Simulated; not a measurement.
# In4Zn2S8, PBE: a self-consistent calculation at fixed positions

Program: an electronic-structure code (development build), plane waves with its own PAW datasets. The cell is a known structure type with other elements put in, at an estimated volume. It was generated, and needn't be a real material.

## Input

Lengths are in Å, energies in eV and positions fractional. Keys for the starting density, mixing and convergence are left out.

```yaml
crystal:
  lattice:
    - [0.0, 5.282901, 5.282901]
    - [5.282901, 0.0, 5.282901]
    - [5.282901, 5.282901, 0.0]
  atoms:
    - { symbol: In, position: [0.0, 0.0, 0.0] }
    - { symbol: In, position: [0.5, 0.0, 0.0] }
    - { symbol: In, position: [0.0, 0.0, 0.5] }
    - { symbol: In, position: [0.0, 0.5, 0.0] }
    - { symbol: Zn, position: [0.375, 0.375, 0.375] }
    - { symbol: Zn, position: [0.625, 0.625, 0.625] }
    - { symbol: S, position: [0.235, 0.235, 0.235] }
    - { symbol: S, position: [0.205, 0.765, 0.765] }
    - { symbol: S, position: [0.235, 0.235, 0.795] }
    - { symbol: S, position: [0.765, 0.205, 0.765] }
    - { symbol: S, position: [0.795, 0.235, 0.235] }
    - { symbol: S, position: [0.765, 0.765, 0.765] }
    - { symbol: S, position: [0.235, 0.795, 0.235] }
    - { symbol: S, position: [0.765, 0.765, 0.205] }
kpoints:
  mp_grid: { grid: [3, 3, 3], shift: [0.0, 0.0, 0.0] }
magnetization:
  spin_polarized: false
scf:
  occupations: { method: fermi_dirac }
  lower_state_search: "off"
hamiltonian:
  pseudopotentials: { kind: paw }
  xc: pbe
basis:
  ecutwfc: 420
```

## Result

- Free energy: -36251.8362 eV per cell, -2589.4169 eV per atom (its zero depends on the PAW datasets)
- Energy extrapolated to zero smearing: -36251.8360 eV per cell
- Valence electrons: 124
- k-points at the start of the run: 4
- Spin: not polarised

Electrons near each atom are the smooth valence density's integral over a sphere (radii in Å: In 1.40, Zn 1.40, S 1.32). The spheres may overlap, only waves up to 11 Å⁻¹ are summed, and the values aren't ionic charges.

| Atom | Electrons |
|---|---|
| In 1 | 11.68 |
| In 2 | 11.68 |
| In 3 | 11.68 |
| In 4 | 11.68 |
| Zn 5 | 10.91 |
| Zn 6 | 10.91 |
| S 7 | 5.47 |
| S 8 | 5.47 |
| S 9 | 5.47 |
| S 10 | 5.47 |
| S 11 | 5.47 |
| S 12 | 5.47 |
| S 13 | 5.47 |
| S 14 | 5.47 |

Long-wave Fourier components of the smooth valence density, as its integral over the cell times exp(-iG·r), in electrons:

| h k l | d, Å | Re | Im |
|---|---|---|---|
| 0 0 1 | 6.100 | 12.5 | 0.00 |
| 0 1 0 | 6.100 | 12.5 | 0.00 |
| 1 0 0 | 6.100 | 12.5 | 0.00 |
| 1 1 1 | 6.100 | -12.5 | 0.00 |
| 0 1 -1 | 3.736 | 19.5 | 0.00 |
| 1 0 -1 | 3.736 | 19.5 | 0.00 |
| 1 1 2 | 3.736 | -19.5 | 0.00 |
| 1 2 1 | 3.736 | -19.5 | 0.00 |
| 1 -1 0 | 3.736 | 19.5 | 0.00 |
| 2 1 1 | 3.736 | -19.5 | 0.00 |
| 1 1 -1 | 3.186 | -26.9 | 0.00 |
| 1 2 0 | 3.186 | 26.9 | 0.00 |
| 2 1 0 | 3.186 | 26.9 | 0.00 |
| 2 2 1 | 3.186 | 26.9 | 0.00 |

This state isn't known to be the ground state.
